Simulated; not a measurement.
# Fe2Se2, PBE0: a self-consistent calculation at fixed positions

Program: an electronic-structure code (development build), plane waves with its own PAW datasets. The cell is a known structure type with other elements put in, at an estimated volume. It was generated, and needn't be a real material.

## Input

Lengths are in Å, energies in eV and positions fractional. Keys for the starting density, mixing and convergence are left out.

```yaml
crystal:
  lattice:
    - [3.497659, 0.0, 0.0]
    - [0.0, 3.497659, 0.0]
    - [0.0, 0.0, 6.216965]
  atoms:
    - { symbol: Fe, position: [0.0, 0.5, 0.19], spin: 4.0 }
    - { symbol: Fe, position: [0.5, 0.0, 0.81], spin: 4.0 }
    - { symbol: Se, position: [0.0, 0.5, 0.69] }
    - { symbol: Se, position: [0.5, 0.0, 0.31] }
kpoints:
  mp_grid: { grid: [5, 5, 3], shift: [0, 0, 0] }
magnetization:
  spin_polarized: true
scf:
  occupations: { method: fermi_dirac, width: 0.0506 }
hamiltonian:
  pseudopotentials: { kind: paw }
  xc: pbe0
basis:
  ecutwfc: 420
```

## Result

- Free energy: -19900.4694 eV per cell, -4975.1174 eV per atom (its zero depends on the PAW datasets)
- Energy extrapolated to zero smearing: -19900.4686 eV per cell
- Valence electrons: 64
- k-points at the start of the run: 12
- Spin: collinear
- Total spin moment of the cell: about 7.9 μB

Electrons near each atom are the smooth valence density's integral over a sphere (radii in Å: Fe 1.40, Se 1.40). The spheres may overlap, only waves up to 11 Å⁻¹ are summed, and the values aren't ionic charges. The spin moments are the program's own, from other spheres that don't overlap.

| Atom | Electrons | Spin moment, μB |
|---|---|---|
| Fe 1 | 15.04 | 3.60 |
| Fe 2 | 15.04 | 3.60 |
| Se 3 | 15.18 | 0.18 |
| Se 4 | 15.18 | 0.18 |

Long-wave Fourier components of the smooth valence density, as its integral over the cell times exp(-iG·r), in electrons:

| h k l | d, Å | Re | Im |
|---|---|---|---|
| 0 0 2 | 3.108 | -33.1 | 0.00 |
| 0 1 1 | 3.048 | 0.00 | 0.65 |
| 0 1 -1 | 3.048 | 0.00 | -0.65 |
| 1 0 1 | 3.048 | 0.00 | -0.65 |
| 1 0 -1 | 3.048 | 0.00 | 0.65 |
| 1 1 0 | 2.473 | -38.9 | 0.00 |
| 1 -1 0 | 2.473 | -38.9 | 0.00 |
| 0 1 2 | 2.324 | 0.00 | 25.3 |
| 0 1 -2 | 2.324 | 0.00 | -25.3 |
| 1 0 2 | 2.324 | 0.00 | -25.3 |
| 1 0 -2 | 2.324 | 0.00 | 25.3 |
| 1 1 1 | 2.298 | -0.47 | -0.16 |
| 1 1 -1 | 2.298 | -0.47 | 0.16 |
| 1 -1 1 | 2.298 | -0.47 | 0.16 |

This state isn't known to be the ground state.
